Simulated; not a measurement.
# LuBi2O4Br, a composed functional: a self-consistent calculation at fixed positions

Program: an electronic-structure code (development build), plane waves with its own PAW datasets. The cell is strained, with displaced atoms. It was generated, and needn't be a real material.

## Input

Lengths are in Å, energies in eV and positions fractional. Keys for the starting density, mixing and convergence are left out.

```yaml
crystal:
  lattice:
    - [3.833133, -0.037165, -0.017986]
    - [-0.037165, 3.832993, 0.072398]
    - [-0.042707, 0.17191, 9.279213]
  atoms:
    - { symbol: Lu, position: [0.012796, 0.049183, 0.000477] }
    - { symbol: Bi, position: [0.460455, 0.573163, 0.713446] }
    - { symbol: Bi, position: [0.468452, 0.557643, 0.264575] }
    - { symbol: O, position: [0.452928, 0.090462, 0.842914] }
    - { symbol: O, position: [0.994232, 0.478456, 0.832295] }
    - { symbol: O, position: [0.497222, 0.046093, 0.140096] }
    - { symbol: O, position: [0.998397, 0.498029, 0.143482] }
    - { symbol: Br, position: [0.955264, 0.020114, 0.489751] }
kpoints:
  mp_grid: { grid: [3, 3, 1], shift: [0, 0, 0] }
magnetization:
  spin_polarized: false
scf:
  occupations: { method: fermi_dirac }
hamiltonian:
  pseudopotentials: { kind: paw }
  xc:
    exchange: pbe
    correlation: pbe
    exx: { coeff: 0.208, omega: 0.219 }
total_charge: 1
basis:
  ecutwfc: 420
```

## Result

The hybrid ran on the mesh above. Its free energy and density were then corrected to a 5×5×2 mesh, by adding the change that a PBE run showed between the two meshes.

- Free energy: -44598.6753 eV per cell, -5574.8344 eV per atom (its zero depends on the PAW datasets)
- Valence electrons: 85
- k-points at the start of the run: 5
- Spin: not polarised

Electrons near each atom are the smooth valence density's integral over a sphere (radii in Å: Lu 1.40, Bi 1.40, O 0.95, Br 1.40). The spheres may overlap, only waves up to 11 Å⁻¹ are summed, and the values aren't ionic charges.

| Atom | Electrons |
|---|---|
| Lu 1 | 22.88 |
| Bi 2 | 12.62 |
| Bi 3 | 12.64 |
| O 4 | 5.64 |
| O 5 | 5.65 |
| O 6 | 5.70 |
| O 7 | 5.71 |
| Br 8 | 5.97 |

Long-wave Fourier components of the smooth valence density, as its integral over the cell times exp(-iG·r), in electrons:

| h k l | d, Å | Re | Im |
|---|---|---|---|
| 0 0 1 | 9.274 | 26.4 | 0.07 |
| 0 0 2 | 4.637 | -2.10 | -3.33 |
| 1 0 0 | 3.833 | 4.69 | -5.99 |
| 0 1 0 | 3.830 | 3.92 | -3.68 |
| 0 1 1 | 3.588 | 17.7 | -9.58 |
| 1 0 -1 | 3.553 | 16.3 | -2.92 |
| 1 0 1 | 3.531 | 19.2 | -2.28 |
| 0 1 -1 | 3.495 | 15.8 | -8.89 |
| 0 0 3 | 3.091 | 4.54 | -2.65 |
| 0 1 2 | 3.009 | 36.3 | -8.08 |
| 1 0 -2 | 2.967 | 32.7 | 0.89 |
| 1 0 2 | 2.942 | 33.1 | 5.02 |
| 0 1 -2 | 2.901 | 30.2 | -11.3 |
| 1 -1 0 | 2.736 | 14.1 | 8.90 |

This state isn't known to be the ground state.
